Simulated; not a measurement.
# Sr2Cu6P5, r2SCAN: a self-consistent calculation at fixed positions

Program: an electronic-structure code (development build), plane waves with its own PAW datasets. The cell is disordered. It was generated, and needn't be a real material.

## Input

Lengths are in Å, energies in eV and positions fractional. Keys for the starting density, mixing and convergence are left out.

```yaml
crystal:
  lattice:
    - [5.372301, -0.285406, 0.074532]
    - [0.021945, 6.163228, 0.235568]
    - [0.32021, 0.652995, 6.900528]
  atoms:
    - { symbol: Sr, position: [0.011714, 0.638939, 0.422551] }
    - { symbol: Sr, position: [0.241623, 0.197035, 0.680388] }
    - { symbol: Cu, position: [0.392257, 0.062718, 0.189158] }
    - { symbol: Cu, position: [0.643441, 0.537613, 0.872554] }
    - { symbol: Cu, position: [0.513222, 0.514823, 0.392846] }
    - { symbol: Cu, position: [0.816985, 0.888684, 0.691504] }
    - { symbol: Cu, position: [0.318227, 0.67109, 0.076436] }
    - { symbol: Cu, position: [0.755171, 0.862783, 0.058222] }
    - { symbol: P, position: [0.040781, 0.223607, 0.320443] }
    - { symbol: P, position: [0.736397, 0.229658, 0.750159] }
    - { symbol: P, position: [0.655321, 0.146072, 0.442711] }
    - { symbol: P, position: [0.968975, 0.218771, 0.015159] }
    - { symbol: P, position: [0.411262, 0.793455, 0.605028] }
kpoints:
  mp_grid: { grid: [4, 3, 3], shift: [0.5, 0.0, 0.0] }
magnetization:
  spin_polarized: false
scf:
  occupations: { method: fermi_dirac, width: 0.0106 }
  lower_state_search: "off"
hamiltonian:
  pseudopotentials: { kind: paw }
  xc: r2scan
basis:
  ecutwfc: 500
```

## Result

- Free energy: -50689.6874 eV per cell, -3899.2067 eV per atom (its zero depends on the PAW datasets)
- Energy extrapolated to zero smearing: -50689.6860 eV per cell
- Valence electrons: 159
- k-points at the start of the run: 18
- Spin: not polarised

Electrons near each atom are the smooth valence density's integral over a sphere (radii in Å: Sr 1.40, Cu 1.40, P 1.39). The spheres may overlap, only waves up to 11 Å⁻¹ are summed, and the values aren't ionic charges.

| Atom | Electrons |
|---|---|
| Sr 1 | 8.24 |
| Sr 2 | 8.39 |
| Cu 3 | 18.45 |
| Cu 4 | 18.55 |
| Cu 5 | 18.51 |
| Cu 6 | 18.87 |
| Cu 7 | 18.32 |
| Cu 8 | 18.47 |
| P 9 | 4.93 |
| P 10 | 5.02 |
| P 11 | 4.91 |
| P 12 | 4.71 |
| P 13 | 4.53 |

Long-wave Fourier components of the smooth valence density, as its integral over the cell times exp(-iG·r), in electrons:

| h k l | d, Å | Re | Im |
|---|---|---|---|
| 0 0 1 | 6.865 | 15.8 | -8.11 |
| 0 1 0 | 6.104 | 1.00 | 27.0 |
| 1 0 0 | 5.364 | -31.6 | 17.9 |
| 0 1 1 | 4.902 | 6.02 | 16.6 |
| 1 0 1 | 4.359 | -37.0 | 21.2 |
| 0 1 -1 | 4.283 | 7.77 | 16.6 |
| 1 -1 0 | 4.147 | 33.9 | 7.73 |
| 1 0 -1 | 4.105 | 21.4 | -13.5 |
| 1 1 0 | 3.920 | 2.87 | 3.21 |
| 1 -1 -1 | 3.621 | -2.00 | -12.3 |
| 1 1 1 | 3.616 | -5.69 | -7.19 |
| 1 -1 1 | 3.483 | -6.03 | 31.9 |
| 0 0 2 | 3.432 | 0.97 | -12.5 |
| 1 1 -1 | 3.226 | -1.69 | -9.02 |

This state isn't known to be the ground state.
